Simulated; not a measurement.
# Cd2Cl2O2H2, PBE: a self-consistent calculation at fixed positions

Program: an electronic-structure code (development build), plane waves with its own PAW datasets. The cell is strained, with displaced atoms. It was generated, and needn't be a real material.

## Input

Lengths are in Å, energies in eV and positions fractional. Keys for the starting density, mixing and convergence are left out.

```yaml
crystal:
  lattice:
    - [1.829949, 3.118059, -0.107114]
    - [-1.956774, 3.191281, -0.044938]
    - [-0.174466, -0.246332, 10.243552]
  atoms:
    - { symbol: Cd, position: [0.334883, 0.331418, 0.996455] }
    - { symbol: Cd, position: [0.669176, 0.663792, 0.499192] }
    - { symbol: Cl, position: [0.332815, 0.335538, 0.337278] }
    - { symbol: Cl, position: [0.663531, 0.665553, 0.836992] }
    - { symbol: O, position: [0.005697, 0.992839, 0.102641] }
    - { symbol: O, position: [0.999381, 0.998667, 0.600162] }
    - { symbol: H, position: [0.003987, 0.005012, 0.999009] }
    - { symbol: H, position: [0.997256, 0.005421, 0.499347] }
kpoints:
  mp_grid: { grid: [6, 5, 2], shift: [0.5, 0.5, 0.5] }
magnetization:
  spin_polarized: false
scf:
  occupations: { method: fermi_dirac }
  lower_state_search: "off"
hamiltonian:
  pseudopotentials: { kind: paw }
  xc: pbe
basis:
  ecutwfc: 420
```

## Result

- Free energy: -19835.3716 eV per cell, -2479.4215 eV per atom (its zero depends on the PAW datasets)
- Energy extrapolated to zero smearing: -19835.3716 eV per cell
- Valence electrons: 68
- k-points at the start of the run: 30
- Spin: not polarised

Electrons near each atom are the smooth valence density's integral over a sphere (radii in Å: Cd 1.40, Cl 1.28, O 0.95, H 0.66). The spheres may overlap, only waves up to 11 Å⁻¹ are summed, and the values aren't ionic charges.

| Atom | Electrons |
|---|---|
| Cd 1 | 18.62 |
| Cd 2 | 18.63 |
| Cl 3 | 6.18 |
| Cl 4 | 6.19 |
| O 5 | 5.64 |
| O 6 | 5.68 |
| H 7 | 0.91 |
| H 8 | 0.96 |

Long-wave Fourier components of the smooth valence density, as its integral over the cell times exp(-iG·r), in electrons:

| h k l | d, Å | Re | Im |
|---|---|---|---|
| 0 0 1 | 10.230 | -0.07 | 0.26 |
| 0 0 2 | 5.115 | 33.6 | 0.26 |
| 0 0 3 | 3.410 | -0.24 | 0.81 |
| 0 1 0 | 3.303 | -7.73 | 0.01 |
| 1 0 0 | 3.186 | -7.33 | 0.00 |
| 1 1 0 | 3.150 | -7.15 | 0.01 |
| 0 1 1 | 3.147 | -4.69 | -20.5 |
| 0 1 -1 | 3.139 | 5.32 | -20.2 |
| 1 0 -1 | 3.090 | 4.74 | -20.4 |
| 1 1 -1 | 3.053 | -5.07 | 20.3 |
| 1 0 1 | 2.997 | -5.24 | -20.5 |
| 1 1 1 | 2.970 | 4.70 | 19.8 |
| 0 1 2 | 2.781 | -7.29 | -11.5 |
| 1 0 -2 | 2.773 | -8.03 | 11.4 |

This state isn't known to be the ground state.
